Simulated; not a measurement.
# Au2I5PdCs2, a composed functional: a self-consistent calculation at fixed positions

Program: an electronic-structure code (development build), plane waves with its own PAW datasets. The cell is a crystal's, with a point defect. It was generated, and needn't be a real material.

## Input

Lengths are in Å, energies in eV and positions fractional. Keys for the starting density, mixing and convergence are left out.

```yaml
crystal:
  lattice:
    - [0.034078, 7.837938, -0.027691]
    - [7.8728, 0.034078, -0.012838]
    - [3.962809, 3.956218, -5.739284]
  atoms:
    - { symbol: Au, position: [0.00357, 0.987641, 0.001826] }
    - { symbol: Au, position: [0.499473, 0.490964, 0.006598] }
    - { symbol: I, position: [0.232136, 0.224048, 0.990038] }
    - { symbol: I, position: [0.220183, 0.764385, 0.002793] }
    - { symbol: I, position: [0.760782, 0.764877, 0.001331] }
    - { symbol: Pd, position: [0.769465, 0.229972, 0.996881] }
    - { symbol: I, position: [0.718408, 0.713157, 0.566441] }
    - { symbol: I, position: [0.284185, 0.287855, 0.418597] }
    - { symbol: Cs, position: [0.748743, 0.252981, 0.491071] }
    - { symbol: Cs, position: [0.235642, 0.750503, 0.512079] }
kpoints:
  mp_grid: { grid: [2, 2, 2], shift: [0, 0, 0] }
magnetization:
  spin_polarized: false
scf:
  occupations: { method: fermi_dirac }
hamiltonian:
  pseudopotentials: { kind: paw }
  xc:
    exchange: hjs_pbesol
    correlation: pbesol
    exx: { coeff: 0.325, omega: 0.224 }
total_charge: 1
basis:
  ecutwfc: 420
```

## Result

The hybrid ran on the mesh above. Its free energy and density were then corrected to a 3×3×3 mesh, by adding the change that a PBEsol run showed between the two meshes.

- Free energy: -81638.0396 eV per cell, -8163.8040 eV per atom (its zero depends on the PAW datasets)
- Valence electrons: 158
- k-points at the start of the run: 8
- Spin: not polarised

Electrons near each atom are the smooth valence density's integral over a sphere (radii in Å: Au 1.40, I 1.40, Pd 1.40, Cs 1.40). The spheres may overlap, only waves up to 11 Å⁻¹ are summed, and the values aren't ionic charges.

| Atom | Electrons |
|---|---|
| Au 1 | 18.07 |
| Au 2 | 18.09 |
| I 3 | 15.11 |
| I 4 | 15.16 |
| I 5 | 15.09 |
| Pd 6 | 17.01 |
| I 7 | 15.15 |
| I 8 | 15.25 |
| Cs 9 | 6.67 |
| Cs 10 | 6.67 |

Long-wave Fourier components of the smooth valence density, as its integral over the cell times exp(-iG·r), in electrons:

| h k l | d, Å | Re | Im |
|---|---|---|---|
| 0 1 1 | 6.495 | 1.16 | -0.30 |
| 1 0 1 | 6.487 | 0.62 | 1.36 |
| 0 1 0 | 6.475 | 0.09 | -0.67 |
| 1 0 0 | 6.444 | 1.84 | 1.12 |
| 0 0 1 | 5.719 | 53.2 | -1.12 |
| 1 1 1 | 5.579 | 50.9 | 0.85 |
| 1 -1 0 | 5.530 | 48.3 | -3.83 |
| 1 1 2 | 4.008 | 18.6 | -2.79 |
| 1 -1 1 | 3.981 | 14.8 | -3.02 |
| 1 1 0 | 3.979 | 17.3 | 2.11 |
| 1 -1 -1 | 3.970 | 14.4 | -0.47 |
| 0 2 1 | 3.936 | 12.9 | 0.23 |
| 2 0 1 | 3.919 | 12.8 | -2.68 |
| 1 0 2 | 3.438 | 20.6 | 3.86 |

This state isn't known to be the ground state.
